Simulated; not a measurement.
# CaO6Cu, PBE +U with spin-orbit coupling: a self-consistent calculation at fixed positions

Program: an electronic-structure code (development build), plane waves with its own PAW datasets. The cell is a known structure type with other elements put in, at an estimated volume. It was generated, and needn't be a real material.

## Input

Lengths are in Å, energies in eV and positions fractional. Keys for the starting density, mixing and convergence are left out.

```yaml
crystal:
  lattice:
    - [2.419366, 4.190464, 0.0]
    - [-2.419366, 4.190464, 0.0]
    - [-2.419366, 1.396818, 4.534172]
  atoms:
    - { symbol: Ca, position: [0.5, 0.0, 0.5] }
    - { symbol: O, position: [0.249, 0.846, 0.79] }
    - { symbol: O, position: [0.905, 0.459, 0.79] }
    - { symbol: O, position: [0.636, 0.115, 0.79] }
    - { symbol: O, position: [0.751, 0.154, 0.21] }
    - { symbol: O, position: [0.095, 0.541, 0.21] }
    - { symbol: O, position: [0.364, 0.885, 0.21] }
    - { symbol: Cu, position: [0.0, 0.0, 0.0], spin: 1, spin_axis: [-0.45428, 0.26228, 0.85137] }
kpoints:
  mp_grid: { grid: [5, 5, 4], shift: [0.0, 0.0, 0.5] }
magnetization:
  noncollinear: true
  spin_orbit: true
scf:
  occupations: { method: fermi_dirac }
hamiltonian:
  pseudopotentials: { kind: paw_fr }
  xc: pbe
  hubbard:
    projectors: all-electron-ortho-atomic
    sites: [{ species: Cu, l: d, u_eff: 5.45 }]
basis:
  ecutwfc: 420
```

## Result

- Free energy: -11827.1648 eV per cell, -1478.3956 eV per atom (its zero depends on the PAW datasets)
- Energy extrapolated to zero smearing: -11827.0785 eV per cell
- Valence electrons: 65
- k-points at the start of the run: 50
- Spin: spinor wavefunctions
- Total spin moment of the cell: about (-2.3, 1.3, 4.2) μB

Electrons near each atom are the smooth valence density's integral over a sphere (radii in Å: Ca 1.40, O 0.95, Cu 1.40). The spheres may overlap, only waves up to 11 Å⁻¹ are summed, and the values aren't ionic charges. The spin moments are the program's own, under a smooth weight round each atom that overlaps its neighbours', so an atom can show some of a neighbour's spin and they needn't add up to the total.

| Atom | Electrons | Spin moment (x, y, z), μB |
|---|---|---|
| Ca 1 | 9.44 | -0.06, 0.03, 0.11 |
| O 2 | 5.44 | -0.37, 0.21, 0.68 |
| O 3 | 5.44 | -0.37, 0.21, 0.68 |
| O 4 | 5.44 | -0.37, 0.20, 0.68 |
| O 5 | 5.44 | -0.37, 0.21, 0.68 |
| O 6 | 5.44 | -0.37, 0.21, 0.68 |
| O 7 | 5.44 | -0.37, 0.20, 0.68 |
| Cu 8 | 21.62 | -0.10, 0.06, 0.18 |

Eigenvalues of the Hubbard occupation matrices (spin and orbital together):

- Cu 8 3d: 0.71 0.71 0.78 0.78 0.98 0.98 0.99 0.99 0.99 0.99

Long-wave Fourier components of the smooth valence density, as its integral over the cell times exp(-iG·r), in electrons:

| h k l | d, Å | Re | Im |
|---|---|---|---|
| 0 0 1 | 4.534 | 16.8 | 0.00 |
| 1 1 0 | 4.005 | 10.6 | 0.00 |
| 0 1 1 | 4.005 | 10.6 | 0.00 |
| 1 0 0 | 4.005 | 10.6 | 0.00 |
| 0 1 0 | 3.568 | 25.0 | 0.00 |
| 1 0 -1 | 3.568 | 25.0 | 0.00 |
| 1 1 1 | 3.568 | 25.0 | 0.00 |
| 1 1 -1 | 2.640 | 16.4 | 0.00 |
| 0 1 2 | 2.640 | 16.4 | 0.00 |
| 1 0 1 | 2.640 | 16.4 | 0.00 |
| 1 -1 -1 | 2.419 | 7.01 | 0.00 |
| 1 2 1 | 2.419 | 7.01 | 0.00 |
| 2 1 0 | 2.419 | 7.01 | 0.00 |
| 0 1 -1 | 2.282 | 7.97 | 0.00 |

This state isn't known to be the ground state.
